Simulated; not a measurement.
# Cd4P6Br2, a composed functional: a self-consistent calculation at fixed positions

Program: an electronic-structure code (development build), plane waves with its own PAW datasets. The cell is a slab in vacuum. It was generated, and needn't be a real material.

## Input

Lengths are in Å, energies in eV and positions fractional. Keys for the starting density, mixing and convergence are left out.

```yaml
crystal:
  lattice:
    - [7.578938, 0.0, 0.0]
    - [0.729839, -5.995887, 0.0]
    - [0.0, 0.0, 13.57519]
  atoms:
    - { symbol: Cd, position: [0.05822, 0.770914, 0.223573] }
    - { symbol: Cd, position: [0.527188, 0.115841, 0.091395] }
    - { symbol: Cd, position: [0.922793, 0.361175, 0.002416] }
    - { symbol: Cd, position: [0.496307, 0.55232, 0.312688] }
    - { symbol: P, position: [0.741588, 0.023323, 0.229831] }
    - { symbol: P, position: [0.229778, 0.115467, 0.20151] }
    - { symbol: P, position: [0.02602, 0.414464, 0.178491] }
    - { symbol: P, position: [0.579718, 0.925841, 0.363517] }
    - { symbol: P, position: [0.287396, 0.237397, 0.342032] }
    - { symbol: P, position: [0.78616, 0.322142, 0.302093] }
    - { symbol: Br, position: [0.03965, 0.742344, 0.431732] }
    - { symbol: Br, position: [0.46317, 0.596897, 0.105451] }
kpoints:
  mp_grid: { grid: [3, 3, 1], shift: [0.0, 0.0, 0.0] }
magnetization:
  spin_polarized: false
scf:
  occupations: { method: fermi_dirac, width: 0.0134 }
  lower_state_search: "off"
hamiltonian:
  pseudopotentials: { kind: paw }
  xc: { exchange: r2scan, correlation: pbe }
basis:
  ecutwfc: 500
```

## Result

- Free energy: -43209.1255 eV per cell, -3600.7605 eV per atom (its zero depends on the PAW datasets)
- Energy extrapolated to zero smearing: -43209.1255 eV per cell
- Valence electrons: 124
- k-points at the start of the run: 5
- Spin: not polarised

Electrons near each atom are the smooth valence density's integral over a sphere (radii in Å: Cd 1.40, P 1.39, Br 1.40). The spheres may overlap, only waves up to 11 Å⁻¹ are summed, and the values aren't ionic charges.

| Atom | Electrons |
|---|---|
| Cd 1 | 18.83 |
| Cd 2 | 18.61 |
| Cd 3 | 18.59 |
| Cd 4 | 18.78 |
| P 5 | 4.74 |
| P 6 | 4.75 |
| P 7 | 4.66 |
| P 8 | 4.28 |
| P 9 | 4.39 |
| P 10 | 4.46 |
| Br 11 | 6.05 |
| Br 12 | 6.11 |

Long-wave Fourier components of the smooth valence density, as its integral over the cell times exp(-iG·r), in electrons:

| h k l | d, Å | Re | Im |
|---|---|---|---|
| 0 0 1 | 13.575 | 27.4 | -80.7 |
| 1 0 0 | 7.523 | -2.22 | 3.16 |
| 0 0 2 | 6.788 | -14.3 | -7.89 |
| 1 0 1 | 6.580 | 0.26 | 18.4 |
| 1 0 -1 | 6.580 | 10.2 | -0.29 |
| 0 1 0 | 5.996 | -12.1 | -3.67 |
| 0 1 1 | 5.485 | 11.6 | -20.2 |
| 0 1 -1 | 5.485 | -9.36 | -28.8 |
| 1 0 2 | 5.040 | 4.12 | 12.5 |
| 1 0 -2 | 5.040 | 6.39 | 12.1 |
| 1 1 0 | 4.992 | 7.14 | 7.52 |
| 1 1 1 | 4.685 | 2.91 | -20.6 |
| 1 1 -1 | 4.685 | -28.5 | 5.46 |
| 0 0 3 | 4.525 | 19.4 | -0.47 |

This state isn't known to be the ground state.
